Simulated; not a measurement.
# Eu2O2, PBE +U: a self-consistent calculation at fixed positions

Program: an electronic-structure code (development build), plane waves with its own PAW datasets. The cell is strained, with displaced atoms. It was generated, and needn't be a real material.

## Input

Lengths are in Å, energies in eV and positions fractional. Keys for the starting density, mixing and convergence are left out.

```yaml
crystal:
  lattice:
    - [-2.556353, 5.181079, 2.743254]
    - [2.45265, 0.068747, 2.502057]
    - [2.476898, 2.528563, 0.044498]
  atoms:
    - { symbol: Eu, position: [0.004039, 0.974206, 0.958469], spin: 7.0 }
    - { symbol: Eu, position: [0.542708, 0.506842, 0.944692], spin: 7.0 }
    - { symbol: O, position: [0.273248, 0.768937, 0.411034], spin: 0.0 }
    - { symbol: O, position: [0.71406, 0.264716, 0.497422], spin: 0.0 }
kpoints:
  mp_grid: { grid: [3, 6, 6], shift: [0.0, 0.0, 0.0] }
magnetization:
  spin_polarized: true
scf:
  occupations: { method: cold, width: 0.0709 }
hamiltonian:
  pseudopotentials: { kind: paw }
  xc: pbe
  hubbard: { projectors: atomic, sites: [{ species: Eu, l: f, u_eff: 3.78 }] }
basis:
  ecutwfc: 420
```

## Result

- Free energy: -18672.4049 eV per cell, -4668.1012 eV per atom (its zero depends on the PAW datasets)
- Energy extrapolated to zero smearing: -18672.4057 eV per cell
- Valence electrons: 46
- k-points at the start of the run: 56
- Spin: collinear
- Total spin moment of the cell: about 14.0 μB

Electrons near each atom are the smooth valence density's integral over a sphere (radii in Å: Eu 1.40, O 0.95). The spheres may overlap, only waves up to 11 Å⁻¹ are summed, and the values aren't ionic charges. The spin moments are the program's own, from other spheres that don't overlap.

| Atom | Electrons | Spin moment, μB |
|---|---|---|
| Eu 1 | 14.94 | 6.75 |
| Eu 2 | 15.12 | 6.39 |
| O 3 | 5.60 | -0.10 |
| O 4 | 5.73 | -0.10 |

Long-wave Fourier components of the smooth valence density, as its integral over the cell times exp(-iG·r), in electrons:

| h k l | d, Å | Re | Im |
|---|---|---|---|
| 1 0 0 | 6.033 | -1.64 | 3.33 |
| 2 0 0 | 3.017 | 9.79 | -6.21 |
| 1 0 1 | 3.003 | -0.99 | 1.28 |
| 0 1 1 | 2.998 | 1.90 | 1.50 |
| 0 1 0 | 2.979 | 0.00 | 2.00 |
| 1 1 1 | 2.935 | 9.74 | 2.09 |
| 0 0 1 | 2.869 | 9.82 | 3.24 |
| 1 -1 0 | 2.832 | 9.72 | -5.07 |
| 2 0 1 | 2.538 | 23.8 | 3.07 |
| 1 1 0 | 2.535 | 24.0 | -1.92 |
| 1 -1 -1 | 2.490 | 21.3 | -8.93 |
| 2 1 1 | 2.384 | 0.52 | 4.82 |
| 1 0 -1 | 2.312 | 4.18 | 1.39 |
| 2 -1 0 | 2.284 | 3.21 | 2.36 |

This state isn't known to be the ground state.
